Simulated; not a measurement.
# Sm3Pd3Hg3, a composed functional: a self-consistent calculation at fixed positions

Program: an electronic-structure code (development build), plane waves with its own PAW datasets. The cell matches entry 1527555 of the Crystallography Open Database, at 0.999 times its volume per atom.

## Input

Lengths are in Å, energies in eV and positions fractional. Keys for the starting density, mixing and convergence are left out.

```yaml
crystal:
  lattice:
    - [3.835748, 6.643708, 0.0]
    - [-3.835748, 6.643708, 0.0]
    - [0.0, 0.0, 3.835248]
  atoms:
    - { symbol: Sm, position: [0.6, 0.4, 0.5] }
    - { symbol: Sm, position: [0.4, 0.0, 0.5] }
    - { symbol: Sm, position: [0.0, 0.6, 0.5] }
    - { symbol: Pd, position: [0.0, 0.0, 0.5] }
    - { symbol: Pd, position: [0.3333, 0.3334, 0.0] }
    - { symbol: Pd, position: [0.6667, 0.6666, 0.0] }
    - { symbol: Hg, position: [0.26, 0.74, 0.0] }
    - { symbol: Hg, position: [0.74, 0.0, 0.0] }
    - { symbol: Hg, position: [0.0, 0.26, 0.0] }
kpoints:
  mp_grid: { grid: [3, 3, 5], shift: [0.0, 0.0, 0.5] }
magnetization:
  spin_polarized: false
scf:
  occupations: { method: fermi_dirac, width: 0.0154 }
  lower_state_search: "off"
hamiltonian:
  pseudopotentials: { kind: paw }
  xc: { exchange: { rpw86: 0.65, slater: 0.35 }, correlation: pbe }
basis:
  ecutwfc: 420
```

## Result

- Free energy: -86575.6221 eV per cell, -9619.5136 eV per atom (its zero depends on the PAW datasets)
- Energy extrapolated to zero smearing: -86575.5713 eV per cell
- Valence electrons: 162
- k-points at the start of the run: 12
- Spin: not polarised

Electrons near each atom are the smooth valence density's integral over a sphere (radii in Å: Sm 1.40, Pd 1.40, Hg 1.40). The spheres may overlap, only waves up to 11 Å⁻¹ are summed, and the values aren't ionic charges.

| Atom | Electrons |
|---|---|
| Sm 1 | 13.70 |
| Sm 2 | 13.70 |
| Sm 3 | 13.70 |
| Pd 4 | 17.38 |
| Pd 5 | 17.33 |
| Pd 6 | 17.33 |
| Hg 7 | 18.70 |
| Hg 8 | 18.70 |
| Hg 9 | 18.70 |

Long-wave Fourier components of the smooth valence density, as its integral over the cell times exp(-iG·r), in electrons:

| h k l | d, Å | Re | Im |
|---|---|---|---|
| 0 1 0 | 6.644 | 7.22 | 0.00 |
| 1 0 0 | 6.644 | 7.24 | 0.00 |
| 1 1 0 | 6.644 | 7.24 | 0.00 |
| 1 -1 0 | 3.836 | 10.6 | 8.90 |
| 1 2 0 | 3.836 | 10.6 | 8.90 |
| 2 1 0 | 3.836 | 10.6 | -8.90 |
| 0 0 1 | 3.835 | 26.3 | 0.00 |
| 0 2 0 | 3.322 | 2.07 | 0.00 |
| 2 0 0 | 3.322 | 2.05 | 0.00 |
| 2 2 0 | 3.322 | 2.05 | 0.00 |
| 0 1 1 | 3.321 | -7.51 | 0.00 |
| 0 1 -1 | 3.321 | -7.51 | 0.00 |
| 1 0 1 | 3.321 | -7.49 | 0.00 |
| 1 0 -1 | 3.321 | -7.49 | 0.00 |

This state isn't known to be the ground state.
